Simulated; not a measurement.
# I6Sn2, r2SCAN: a self-consistent calculation at fixed positions

Program: an electronic-structure code (development build), plane waves with its own PAW datasets. The cell is a known structure type with other elements put in, then strained and with its atoms displaced. It was generated, and needn't be a real material.

## Input

Lengths are in Å, energies in eV and positions fractional. Keys for the starting density, mixing and convergence are left out.

```yaml
crystal:
  lattice:
    - [0.037621, 7.933798, -0.072828]
    - [6.878021, -3.934113, -5.0e-06]
    - [-2.094795, 4.017517, -6.486125]
  atoms:
    - { symbol: I, position: [0.719815, 0.973257, 0.984585] }
    - { symbol: I, position: [0.285568, 0.044714, 0.029633] }
    - { symbol: I, position: [0.3352, 0.175811, 0.533749] }
    - { symbol: I, position: [0.693662, 0.835555, 0.43732] }
    - { symbol: I, position: [0.202464, 0.561731, 0.197501] }
    - { symbol: I, position: [0.817523, 0.427098, 0.808972] }
    - { symbol: Sn, position: [0.375666, 0.95421, 0.229727] }
    - { symbol: Sn, position: [0.640689, 0.10124, 0.807011] }
kpoints:
  mp_grid: { grid: [3, 3, 3], shift: [0.5, 0.0, 0.0] }
magnetization:
  spin_polarized: false
scf:
  occupations: { method: cold, width: 0.0132 }
  lower_state_search: "off"
hamiltonian:
  pseudopotentials: { kind: paw }
  xc: r2scan
basis:
  ecutwfc: 500
```

## Result

- Free energy: -57236.7943 eV per cell, -7154.5993 eV per atom (its zero depends on the PAW datasets)
- Energy extrapolated to zero smearing: -57236.7943 eV per cell
- Valence electrons: 130
- k-points at the start of the run: 14
- Spin: not polarised

Electrons near each atom are the smooth valence density's integral over a sphere (radii in Å: I 1.40, Sn 1.40). The spheres may overlap, only waves up to 11 Å⁻¹ are summed, and the values aren't ionic charges.

| Atom | Electrons |
|---|---|
| I 1 | 15.43 |
| I 2 | 15.44 |
| I 3 | 15.49 |
| I 4 | 15.15 |
| I 5 | 15.14 |
| I 6 | 15.38 |
| Sn 7 | 13.17 |
| Sn 8 | 13.06 |

Long-wave Fourier components of the smooth valence density, as its integral over the cell times exp(-iG·r), in electrons:

| h k l | d, Å | Re | Im |
|---|---|---|---|
| 0 1 0 | 6.565 | 37.4 | -6.73 |
| 0 0 1 | 6.460 | 17.1 | -4.91 |
| 1 -1 1 | 6.456 | -14.4 | -1.90 |
| 1 0 0 | 6.435 | -24.5 | 1.42 |
| 1 0 1 | 5.712 | -32.2 | 5.65 |
| 1 -1 0 | 5.595 | -24.2 | -1.37 |
| 0 1 -1 | 5.529 | -17.0 | 1.31 |
| 0 1 1 | 4.028 | 32.4 | -6.29 |
| 1 1 0 | 3.992 | -38.6 | 5.05 |
| 2 -1 1 | 3.966 | 44.9 | -6.09 |
| 1 -2 1 | 3.961 | -25.0 | -2.13 |
| 1 -1 2 | 3.954 | 31.1 | -4.35 |
| 1 0 -1 | 3.905 | 37.0 | -1.04 |
| 1 1 1 | 3.456 | 14.5 | 5.68 |

This state isn't known to be the ground state.
